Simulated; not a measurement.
# LaPt3, a composed functional: a self-consistent calculation at fixed positions

Program: an electronic-structure code (development build), plane waves with its own PAW datasets. The cell is a known structure type with other elements put in, then strained and with its atoms displaced. It was generated, and needn't be a real material.

## Input

Lengths are in Å, energies in eV and positions fractional. Keys for the starting density, mixing and convergence are left out.

```yaml
crystal:
  lattice:
    - [4.254891, -0.04489, -0.004022]
    - [-0.04489, 4.213606, 0.004793]
    - [-0.004022, 0.004793, 4.256993]
  atoms:
    - { symbol: La, position: [0.036469, 0.984414, 0.045035] }
    - { symbol: Pt, position: [0.987669, 0.542958, 0.507391] }
    - { symbol: Pt, position: [0.445832, 0.001668, 0.566309] }
    - { symbol: Pt, position: [0.495187, 0.501219, 0.056719] }
kpoints:
  mp_grid: { grid: [3, 3, 3], shift: [0, 0, 0] }
magnetization:
  spin_polarized: false
scf:
  occupations: { method: fermi_dirac }
hamiltonian:
  pseudopotentials: { kind: paw }
  xc:
    exchange: pbe
    correlation: pbe
    exx: [{ coeff: 0.306, omega: 1.02 }, { coeff: 0.037 }]
basis:
  ecutwfc: 420
```

## Result

The hybrid ran on the mesh above. Its free energy and density were then corrected to a 4×4×4 mesh, by adding the change that a PBE run showed between the two meshes.

- Free energy: -43832.8851 eV per cell, -10958.2213 eV per atom (its zero depends on the PAW datasets)
- Valence electrons: 65
- k-points at the start of the run: 14
- Spin: not polarised

Electrons near each atom are the smooth valence density's integral over a sphere (radii in Å: La 1.40, Pt 1.40). The spheres may overlap, only waves up to 11 Å⁻¹ are summed, and the values aren't ionic charges.

| Atom | Electrons |
|---|---|
| La 1 | 8.51 |
| Pt 2 | 17.01 |
| Pt 3 | 17.02 |
| Pt 4 | 16.97 |

Long-wave Fourier components of the smooth valence density, as its integral over the cell times exp(-iG·r), in electrons:

| h k l | d, Å | Re | Im |
|---|---|---|---|
| 0 0 1 | 4.257 | -7.42 | -0.37 |
| 1 0 0 | 4.254 | -6.88 | -5.48 |
| 0 1 0 | 4.213 | -7.01 | 4.29 |
| 1 -1 0 | 3.026 | -5.77 | -8.47 |
| 1 0 -1 | 3.012 | -9.02 | 2.28 |
| 1 0 1 | 3.006 | -6.86 | 0.32 |
| 0 1 1 | 2.998 | -5.79 | 4.27 |
| 0 1 -1 | 2.991 | -5.91 | -8.95 |
| 1 1 0 | 2.962 | -6.10 | -1.70 |
| 1 -1 -1 | 2.470 | 25.2 | 12.7 |
| 1 -1 1 | 2.463 | 27.5 | -2.19 |
| 1 1 1 | 2.432 | 27.4 | -6.62 |
| 1 1 -1 | 2.431 | 25.3 | 8.16 |
| 0 0 2 | 2.128 | 18.6 | -11.5 |

This state isn't known to be the ground state.
